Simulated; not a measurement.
# B5Zr5Nd3H6, PBE: a self-consistent calculation at fixed positions

Program: an electronic-structure code (development build), plane waves with its own PAW datasets. The cell is a stack of two films. It was generated, and needn't be a real material.

## Input

Lengths are in Å, energies in eV and positions fractional. Keys for the starting density, mixing and convergence are left out.

```yaml
crystal:
  lattice:
    - [3.583257, -0.049381, -0.02129]
    - [1.748863, 3.110862, -0.014292]
    - [-0.139035, -0.027499, 23.417235]
  atoms:
    - { symbol: B, position: [0.9291, 0.525517, 0.034621] }
    - { symbol: B, position: [0.293851, 0.836896, 0.125769] }
    - { symbol: B, position: [0.656946, 0.126622, 0.222102] }
    - { symbol: B, position: [0.986106, 0.467216, 0.322008] }
    - { symbol: B, position: [0.298848, 0.869188, 0.410323] }
    - { symbol: Zr, position: [0.64614, 0.132435, 0.067112] }
    - { symbol: Zr, position: [0.933091, 0.482018, 0.166981] }
    - { symbol: Zr, position: [0.324833, 0.796411, 0.266813] }
    - { symbol: Zr, position: [0.67671, 0.182132, 0.362304] }
    - { symbol: Zr, position: [0.921618, 0.511449, 0.465969] }
    - { symbol: Nd, position: [0.739781, 0.235264, 0.651407] }
    - { symbol: Nd, position: [0.947355, 0.59029, 0.802963] }
    - { symbol: Nd, position: [0.336448, 0.929063, 0.947702] }
    - { symbol: H, position: [0.720007, 0.28874, 0.522155] }
    - { symbol: H, position: [0.064084, 0.587646, 0.684228] }
    - { symbol: H, position: [0.243628, 0.890579, 0.842445] }
    - { symbol: H, position: [0.444799, 0.838964, 0.609163] }
    - { symbol: H, position: [0.691233, 0.263445, 0.757003] }
    - { symbol: H, position: [0.014261, 0.563843, 0.913102] }
kpoints:
  mp_grid: { grid: [6, 6, 1], shift: [0.0, 0.5, 0.5] }
magnetization:
  spin_polarized: false
scf:
  occupations: { method: fermi_dirac }
  lower_state_search: "off"
hamiltonian:
  pseudopotentials: { kind: paw }
  xc: pbe
basis:
  ecutwfc: 420
```

## Result

- Free energy: -43784.2608 eV per cell, -2304.4348 eV per atom (its zero depends on the PAW datasets)
- Energy extrapolated to zero smearing: -43783.3383 eV per cell
- Valence electrons: 123
- k-points at the start of the run: 18
- Spin: not polarised

Electrons near each atom are the smooth valence density's integral over a sphere (radii in Å: B 1.15, Zr 1.40, Nd 1.40, H 0.66). The spheres may overlap, only waves up to 11 Å⁻¹ are summed, and the values aren't ionic charges.

| Atom | Electrons |
|---|---|
| B 1 | 2.94 |
| B 2 | 2.93 |
| B 3 | 2.93 |
| B 4 | 3.02 |
| B 5 | 2.91 |
| Zr 6 | 10.54 |
| Zr 7 | 10.48 |
| Zr 8 | 10.43 |
| Zr 9 | 10.62 |
| Zr 10 | 10.06 |
| Nd 11 | 11.55 |
| Nd 12 | 11.57 |
| Nd 13 | 11.59 |
| H 14 | 0.66 |
| H 15 | 0.70 |
| H 16 | 0.69 |
| H 17 | 0.67 |
| H 18 | 0.68 |
| H 19 | 0.69 |

Long-wave Fourier components of the smooth valence density, as its integral over the cell times exp(-iG·r), in electrons:

| h k l | d, Å | Re | Im |
|---|---|---|---|
| 0 0 1 | 23.416 | 6.75 | -15.6 |
| 0 0 2 | 11.708 | -6.10 | 3.43 |
| 0 0 3 | 7.805 | 5.92 | -7.09 |
| 0 0 4 | 5.854 | -4.80 | 5.15 |
| 0 0 5 | 4.683 | 4.10 | -8.93 |
| 0 0 6 | 3.903 | 7.70 | 19.0 |
| 0 0 7 | 3.345 | -22.5 | 5.48 |
| 1 0 0 | 3.148 | 5.74 | 13.0 |
| 0 1 0 | 3.135 | -3.36 | -3.14 |
| 1 0 -1 | 3.123 | -0.92 | -13.8 |
| 1 0 1 | 3.116 | -5.11 | -3.73 |
| 0 1 -1 | 3.108 | 7.30 | 9.22 |
| 0 1 1 | 3.106 | 7.30 | 4.25 |
| 1 1 0 | 3.074 | -1.88 | -5.26 |

This state isn't known to be the ground state.
